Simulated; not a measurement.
# NY2, PBE: a self-consistent calculation at fixed positions

Program: an electronic-structure code (development build), plane waves with its own PAW datasets. The cell is a known structure type with other elements put in, then strained and with its atoms displaced. It was generated, and needn't be a real material.

## Input

Lengths are in Å, energies in eV and positions fractional. Keys for the starting density, mixing and convergence are left out.

```yaml
crystal:
  lattice:
    - [1.85457, 3.219775, 0.000493]
    - [-1.863972, 3.225203, 0.002996]
    - [-0.001, -2.144998, 6.129411]
  atoms:
    - { symbol: "N", position: [0.025606, 0.016267, 0.016615] }
    - { symbol: "Y", position: [0.198509, 0.315327, 0.771969] }
    - { symbol: "Y", position: [0.79412, 0.758687, 0.227928] }
kpoints:
  mp_grid: { grid: [6, 6, 3], shift: [0.0, 0.0, 0.0] }
magnetization:
  spin_polarized: false
scf:
  occupations: { method: fermi_dirac }
  lower_state_search: "off"
hamiltonian:
  pseudopotentials: { kind: paw }
  xc: pbe
basis:
  ecutwfc: 420
```

## Result

- Free energy: -8084.0935 eV per cell, -2694.6978 eV per atom (its zero depends on the PAW datasets)
- Energy extrapolated to zero smearing: -8084.0515 eV per cell
- Valence electrons: 27
- k-points at the start of the run: 56
- Spin: not polarised

Electrons near each atom are the smooth valence density's integral over a sphere (radii in Å: N 1.02, Y 1.40). The spheres may overlap, only waves up to 11 Å⁻¹ are summed, and the values aren't ionic charges.

| Atom | Electrons |
|---|---|
| N 1 | 4.68 |
| Y 2 | 8.79 |
| Y 3 | 8.83 |

Long-wave Fourier components of the smooth valence density, as its integral over the cell times exp(-iG·r), in electrons:

| h k l | d, Å | Re | Im |
|---|---|---|---|
| 0 0 1 | 6.131 | 7.02 | -0.48 |
| 0 1 0 | 3.177 | 1.65 | 0.13 |
| 1 1 -1 | 3.174 | 0.72 | 0.01 |
| 1 0 0 | 3.168 | 6.78 | -0.48 |
| 0 0 2 | 3.065 | -6.72 | -0.78 |
| 1 1 0 | 3.042 | -6.85 | 1.27 |
| 0 1 -1 | 3.042 | -6.74 | 2.45 |
| 1 0 -1 | 3.037 | -5.98 | -0.42 |
| 0 1 1 | 2.642 | 11.3 | -2.60 |
| 1 1 -2 | 2.638 | 11.1 | -1.86 |
| 1 0 1 | 2.635 | 11.9 | -0.63 |
| 1 1 1 | 2.425 | 2.35 | -0.95 |
| 0 1 -2 | 2.423 | 1.87 | 0.51 |
| 1 0 -2 | 2.422 | -1.74 | 0.03 |

This state isn't known to be the ground state.
